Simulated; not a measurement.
# K4Cu4O4, PBE +U: a self-consistent calculation at fixed positions

Program: an electronic-structure code (development build), plane waves with its own PAW datasets. The cell matches entry 1535585 of the Crystallography Open Database, at 1.029 times its volume per atom.

## Input

Lengths are in Å, energies in eV and positions fractional. Keys for the starting density, mixing and convergence are left out.

```yaml
crystal:
  lattice:
    - [-4.72011174, 4.72011174, 2.74624683]
    - [4.72011174, -4.72011174, 2.74624683]
    - [4.72011174, 4.72011174, -2.74624683]
  atoms:
    - { symbol: K, position: [0.7484, 0.9354, 0.187] }
    - { symbol: K, position: [0.0646, 0.2516, 0.813] }
    - { symbol: K, position: [0.7484, 0.5614, 0.813] }
    - { symbol: K, position: [0.4386, 0.2516, 0.187] }
    - { symbol: Cu, position: [0.1103, 0.6103, 0.2206] }
    - { symbol: Cu, position: [0.3897, 0.6103, 0.5] }
    - { symbol: Cu, position: [0.3897, 0.8897, 0.7794] }
    - { symbol: Cu, position: [0.1103, 0.8897, 0.5] }
    - { symbol: O, position: [0.2258, 0.0038, 0.778] }
    - { symbol: O, position: [0.9962, 0.7742, 0.222] }
    - { symbol: O, position: [0.2258, 0.4478, 0.222] }
    - { symbol: O, position: [0.5522, 0.7742, 0.778] }
kpoints:
  mp_grid: { grid: [4, 4, 3], shift: [0.0, 0.0, 0.0] }
magnetization:
  spin_polarized: true
scf:
  occupations: { method: fermi_dirac }
hamiltonian:
  pseudopotentials: { kind: paw }
  xc: pbe
  hubbard:
    projectors: all-electron-ortho-atomic
    sites: [{ species: Cu, l: d, u_eff: 4.12 }]
basis:
  ecutwfc: 420
```

## Result

- Free energy: -34921.1805 eV per cell, -2910.0984 eV per atom (its zero depends on the PAW datasets)
- Energy extrapolated to zero smearing: -34921.1805 eV per cell
- Valence electrons: 136
- k-points at the start of the run: 17
- Spin: collinear, with every site's spin moment under 0.01 μB

Electrons near each atom are the smooth valence density's integral over a sphere (radii in Å: K 1.40, Cu 1.40, O 0.95). The spheres may overlap, only waves up to 11 Å⁻¹ are summed, and the values aren't ionic charges.

| Atom | Electrons |
|---|---|
| K 1 | 7.85 |
| K 2 | 7.85 |
| K 3 | 7.85 |
| K 4 | 7.85 |
| Cu 5 | 19.03 |
| Cu 6 | 19.03 |
| Cu 7 | 19.03 |
| Cu 8 | 19.03 |
| O 9 | 5.63 |
| O 10 | 5.63 |
| O 11 | 5.63 |
| O 12 | 5.63 |

Long-wave Fourier components of the smooth valence density, as its integral over the cell times exp(-iG·r), in electrons:

| h k l | d, Å | Re | Im |
|---|---|---|---|
| 1 -1 0 | 6.675 | -13.1 | 0.00 |
| 0 0 1 | 6.675 | -13.1 | 0.00 |
| 0 1 0 | 4.747 | 1.79 | 43.8 |
| 0 1 -1 | 4.747 | 1.79 | -43.8 |
| 1 0 0 | 4.747 | 1.79 | -43.8 |
| 1 0 -1 | 4.747 | 1.79 | 43.8 |
| 1 -1 1 | 4.720 | -7.71 | 0.00 |
| 1 -1 -1 | 4.720 | -7.71 | 0.00 |
| 1 0 -2 | 3.347 | -1.07 | 5.67 |
| 1 -2 0 | 3.347 | -1.07 | -5.67 |
| 2 -1 -1 | 3.347 | -1.07 | 5.67 |
| 0 1 1 | 3.347 | -1.07 | 5.67 |
| 0 1 -2 | 3.347 | -1.07 | -5.67 |
| 1 0 1 | 3.347 | -1.07 | -5.67 |

This state isn't known to be the ground state.
